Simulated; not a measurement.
# Cd4P3, r2SCAN: a self-consistent calculation at fixed positions

Program: an electronic-structure code (development build), plane waves with its own PAW datasets. The cell is a crystal's, with a point defect. It was generated, and needn't be a real material.

## Input

Lengths are in Å, energies in eV and positions fractional. Keys for the starting density, mixing and convergence are left out.

```yaml
crystal:
  lattice:
    - [4.551033, -0.095988, 0.04892]
    - [-2.358644, 3.766642, 0.086171]
    - [-2.170697, 1.633617, 12.177307]
  atoms:
    - { symbol: Cd, position: [0.104413, 0.95443, 0.278082] }
    - { symbol: Cd, position: [0.865859, 0.071074, 0.709595] }
    - { symbol: Cd, position: [0.287199, 0.682947, 0.907414] }
    - { symbol: Cd, position: [0.715061, 0.29484, 0.108086] }
    - { symbol: P, position: [0.216393, 0.762347, 0.693281] }
    - { symbol: P, position: [0.716224, 0.139345, 0.337423] }
    - { symbol: P, position: [0.976837, 0.016729, 0.002227] }
kpoints:
  mp_grid: { grid: [5, 5, 2], shift: [0.5, 0.5, 0.5] }
magnetization:
  spin_polarized: false
scf:
  occupations: { method: fermi_dirac }
  lower_state_search: "off"
hamiltonian:
  pseudopotentials: { kind: paw }
  xc: r2scan
basis:
  ecutwfc: 500
```

## Result

- Free energy: -35349.2668 eV per cell, -5049.8953 eV per atom (its zero depends on the PAW datasets)
- Energy extrapolated to zero smearing: -35349.2088 eV per cell
- Valence electrons: 95
- k-points at the start of the run: 25
- Spin: not polarised

Electrons near each atom are the smooth valence density's integral over a sphere (radii in Å: Cd 1.40, P 1.39). The spheres may overlap, only waves up to 11 Å⁻¹ are summed, and the values aren't ionic charges.

| Atom | Electrons |
|---|---|
| Cd 1 | 18.71 |
| Cd 2 | 18.74 |
| Cd 3 | 18.69 |
| Cd 4 | 18.61 |
| P 5 | 4.40 |
| P 6 | 4.25 |
| P 7 | 4.34 |

Long-wave Fourier components of the smooth valence density, as its integral over the cell times exp(-iG·r), in electrons:

| h k l | d, Å | Re | Im |
|---|---|---|---|
| 0 0 1 | 12.147 | 23.6 | -1.50 |
| 0 0 2 | 6.073 | -22.3 | -2.75 |
| 0 0 3 | 4.049 | 17.3 | 1.91 |
| 1 -1 -1 | 3.938 | 16.2 | 4.41 |
| 1 -1 0 | 3.857 | -14.8 | 5.50 |
| 1 0 0 | 3.802 | 18.1 | 2.49 |
| 1 0 -1 | 3.686 | -9.31 | -1.05 |
| 0 1 1 | 3.679 | -23.0 | -2.14 |
| 0 1 0 | 3.671 | 22.0 | -2.65 |
| 1 -1 -2 | 3.643 | -8.28 | -0.94 |
| 1 0 1 | 3.573 | -5.65 | -3.01 |
| 1 -1 1 | 3.461 | -51.1 | -2.41 |
| 0 1 2 | 3.389 | -53.4 | 0.79 |
| 0 1 -1 | 3.369 | -2.78 | 3.78 |

This state isn't known to be the ground state.
